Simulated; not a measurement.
# Co4B2, PBE: a self-consistent calculation at fixed positions

Program: an electronic-structure code (development build), plane waves with its own PAW datasets. The cell matches entry 1010475 of the Crystallography Open Database, at 0.988 times its volume per atom.

## Input

Lengths are in Å, energies in eV and positions fractional. Keys for the starting density, mixing and convergence are left out.

```yaml
crystal:
  lattice:
    - [-2.493135, 2.493135, 2.097699]
    - [2.493135, -2.493135, 2.097699]
    - [2.493135, 2.493135, -2.097699]
  atoms:
    - { symbol: Co, position: [0.417, 0.417, 0.334] }
    - { symbol: Co, position: [0.583, 0.917, 0.0] }
    - { symbol: Co, position: [0.083, 0.083, 0.666] }
    - { symbol: Co, position: [0.917, 0.583, 0.0] }
    - { symbol: B, position: [0.0, 0.5, 0.5] }
    - { symbol: B, position: [0.5, 0.0, 0.5] }
kpoints:
  mp_grid: { grid: [6, 6, 5], shift: [0.0, 0.0, 0.0] }
magnetization:
  spin_polarized: false
scf:
  occupations: { method: fermi_dirac }
  lower_state_search: "off"
hamiltonian:
  pseudopotentials: { kind: paw }
  xc: pbe
basis:
  ecutwfc: 420
```

## Result

- Free energy: -20817.7681 eV per cell, -3469.6280 eV per atom (its zero depends on the PAW datasets)
- Energy extrapolated to zero smearing: -20817.5966 eV per cell
- Valence electrons: 74
- k-points at the start of the run: 55
- Spin: not polarised

Electrons near each atom are the smooth valence density's integral over a sphere (radii in Å: Co 1.39, B 1.15). The spheres may overlap, only waves up to 11 Å⁻¹ are summed, and the values aren't ionic charges.

| Atom | Electrons |
|---|---|
| Co 1 | 17.37 |
| Co 2 | 17.37 |
| Co 3 | 17.37 |
| Co 4 | 17.37 |
| B 5 | 3.20 |
| B 6 | 3.20 |

Long-wave Fourier components of the smooth valence density, as its integral over the cell times exp(-iG·r), in electrons:

| h k l | d, Å | Re | Im |
|---|---|---|---|
| 0 0 1 | 3.526 | 10.1 | 0.00 |
| 1 -1 0 | 3.526 | 10.1 | 0.00 |
| 1 -1 1 | 2.493 | -20.9 | 0.00 |
| 1 -1 -1 | 2.493 | -20.9 | 0.00 |
| 1 1 -1 | 2.098 | -38.5 | 0.00 |
| 0 1 1 | 1.969 | 0.00 | 28.2 |
| 0 1 -2 | 1.969 | 0.00 | 28.2 |
| 1 0 1 | 1.969 | 0.00 | 28.2 |
| 1 0 -2 | 1.969 | 0.00 | 28.2 |
| 1 -2 0 | 1.969 | 0.00 | 28.2 |
| 1 -2 1 | 1.969 | 0.00 | 28.2 |
| 2 -1 0 | 1.969 | 0.00 | -28.2 |
| 2 -1 -1 | 1.969 | 0.00 | -28.2 |
| 0 2 -1 | 1.803 | -9.18 | 0.00 |

This state isn't known to be the ground state.
